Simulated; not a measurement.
# Be4O4, a composed functional: a self-consistent calculation at fixed positions

Program: an electronic-structure code (development build), plane waves with its own PAW datasets. The cell is strained, with displaced atoms. It was generated, and needn't be a real material.

## Input

Lengths are in Å, energies in eV and positions fractional. Keys for the starting density, mixing and convergence are left out.

```yaml
crystal:
  lattice:
    - [3.884895, 2.449303, -0.113823]
    - [-1.249105, 2.36987, -0.041064]
    - [1.258894, 2.298621, 4.17644]
  atoms:
    - { symbol: Be, position: [0.130733, 0.523783, 0.022161] }
    - { symbol: Be, position: [0.672206, 0.003398, 0.016178] }
    - { symbol: Be, position: [0.081599, 0.705421, 0.502121] }
    - { symbol: Be, position: [0.599309, 0.301695, 0.458389] }
    - { symbol: O, position: [0.463079, 0.80065, 0.354088] }
    - { symbol: O, position: [0.020247, 0.373606, 0.363118] }
    - { symbol: O, position: [0.38163, 0.115177, 0.871302] }
    - { symbol: O, position: [0.902796, 0.579715, 0.867378] }
kpoints:
  mp_grid: { grid: [3, 5, 3], shift: [0, 0, 0] }
magnetization:
  spin_polarized: false
scf:
  occupations: { method: fermi_dirac }
hamiltonian:
  pseudopotentials: { kind: paw }
  xc:
    exchange: pbe
    correlation: pbe
    exx: { coeff: 0.406, omega: 0.176 }
basis:
  ecutwfc: 420
```

## Result

The hybrid ran on the mesh above. Its free energy and density were then corrected to a 5×7×4 mesh, by adding the change that a PBE run showed between the two meshes.

- Free energy: -2650.7170 eV per cell, -331.3396 eV per atom (its zero depends on the PAW datasets)
- Valence electrons: 32
- k-points at the start of the run: 23
- Spin: not polarised

Electrons near each atom are the smooth valence density's integral over a sphere (radii in Å: Be 1.31, O 0.95). The spheres may overlap, only waves up to 11 Å⁻¹ are summed, and the values aren't ionic charges.

| Atom | Electrons |
|---|---|
| Be 1 | 5.55 |
| Be 2 | 4.98 |
| Be 3 | 5.92 |
| Be 4 | 4.07 |
| O 5 | 6.10 |
| O 6 | 6.10 |
| O 7 | 5.92 |
| O 8 | 6.05 |

Long-wave Fourier components of the smooth valence density, as the integral over the cell of the density times exp(-iG·r), in electrons:

| h k l | d, Å | Re | Im |
|---|---|---|---|
| 0 0 1 | 4.249 | 0.65 | -0.87 |
| 1 0 0 | 4.111 | 0.74 | -2.30 |
| 1 0 1 | 3.950 | -0.99 | 1.39 |
| 0 1 0 | 2.568 | -2.44 | 0.35 |
| 0 1 1 | 2.527 | 2.33 | -0.21 |
| 1 0 -1 | 2.462 | 0.79 | 0.16 |
| 1 1 1 | 2.387 | -8.04 | 0.62 |
| 1 0 2 | 2.358 | 1.99 | 0.62 |
| 2 0 1 | 2.287 | -8.38 | 0.20 |
| 1 -1 0 | 2.233 | -6.48 | -0.82 |
| 1 1 0 | 2.127 | -9.80 | -5.45 |
| 0 0 2 | 2.124 | -1.30 | 13.4 |
| 2 0 0 | 2.056 | 7.56 | 6.37 |
| 1 1 2 | 2.038 | 6.35 | -7.49 |

This state isn't known to be the ground state.
